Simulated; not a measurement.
# Bi2Mg2BaTl, a composed functional: a self-consistent calculation at fixed positions

Program: an electronic-structure code (development build), plane waves with its own PAW datasets. The cell is a crystal's, with a point defect. It was generated, and needn't be a real material.

## Input

Lengths are in Å, energies in eV and positions fractional. Keys for the starting density, mixing and convergence are left out.

```yaml
crystal:
  lattice:
    - [2.702315, 4.393407, 0.11433]
    - [-2.706294, 4.395704, 0.008822]
    - [0.178452, 0.120258, 8.721855]
  atoms:
    - { symbol: Bi, position: [0.342138, 0.32666, 0.26612] }
    - { symbol: Bi, position: [0.680824, 0.666658, 0.738985] }
    - { symbol: Mg, position: [0.321616, 0.329018, 0.633163] }
    - { symbol: Mg, position: [0.666669, 0.653081, 0.371163] }
    - { symbol: Ba, position: [0.980706, 0.003245, 0.001586] }
    - { symbol: Tl, position: [0.172505, 0.883221, 0.516326] }
kpoints:
  mp_grid: { grid: [4, 4, 2], shift: [0.5, 0.0, 0.5] }
magnetization:
  spin_polarized: false
scf:
  occupations: { method: fermi_dirac }
  lower_state_search: "off"
hamiltonian:
  pseudopotentials: { kind: paw }
  xc: { exchange: r2scan, correlation: pbesol }
basis:
  ecutwfc: 500
```

## Result

- Free energy: -46157.7995 eV per cell, -7692.9666 eV per atom (its zero depends on the PAW datasets)
- Energy extrapolated to zero smearing: -46157.7440 eV per cell
- Valence electrons: 73
- k-points at the start of the run: 16
- Spin: not polarised

Electrons near each atom are the smooth valence density's integral over a sphere (radii in Å: Bi 1.40, Mg 1.40, Ba 1.40, Tl 1.40). The spheres may overlap, only waves up to 11 Å⁻¹ are summed, and the values aren't ionic charges.

| Atom | Electrons |
|---|---|
| Bi 1 | 12.92 |
| Bi 2 | 12.93 |
| Mg 3 | 8.78 |
| Mg 4 | 8.83 |
| Ba 5 | 7.30 |
| Tl 6 | 11.42 |

Long-wave Fourier components of the smooth valence density, as its integral over the cell times exp(-iG·r), in electrons:

| h k l | d, Å | Re | Im |
|---|---|---|---|
| 0 0 1 | 8.714 | -18.5 | 1.37 |
| 0 1 0 | 4.607 | -6.37 | 5.64 |
| 1 0 0 | 4.600 | -8.26 | -7.38 |
| 1 1 0 | 4.393 | -5.33 | -2.86 |
| 0 0 2 | 4.357 | -7.91 | -1.31 |
| 1 0 1 | 4.152 | -0.28 | 11.0 |
| 0 1 -1 | 4.106 | 14.1 | -6.37 |
| 0 1 1 | 4.041 | -3.82 | -4.88 |
| 1 0 -1 | 3.989 | 13.6 | 6.72 |
| 1 1 1 | 3.968 | 10.7 | 2.76 |
| 1 1 -1 | 3.880 | -4.48 | 4.91 |
| 1 0 2 | 3.243 | 4.35 | -8.17 |
| 0 1 -2 | 3.197 | 26.5 | 7.33 |
| 1 1 2 | 3.138 | 29.0 | -3.19 |

This state isn't known to be the ground state.
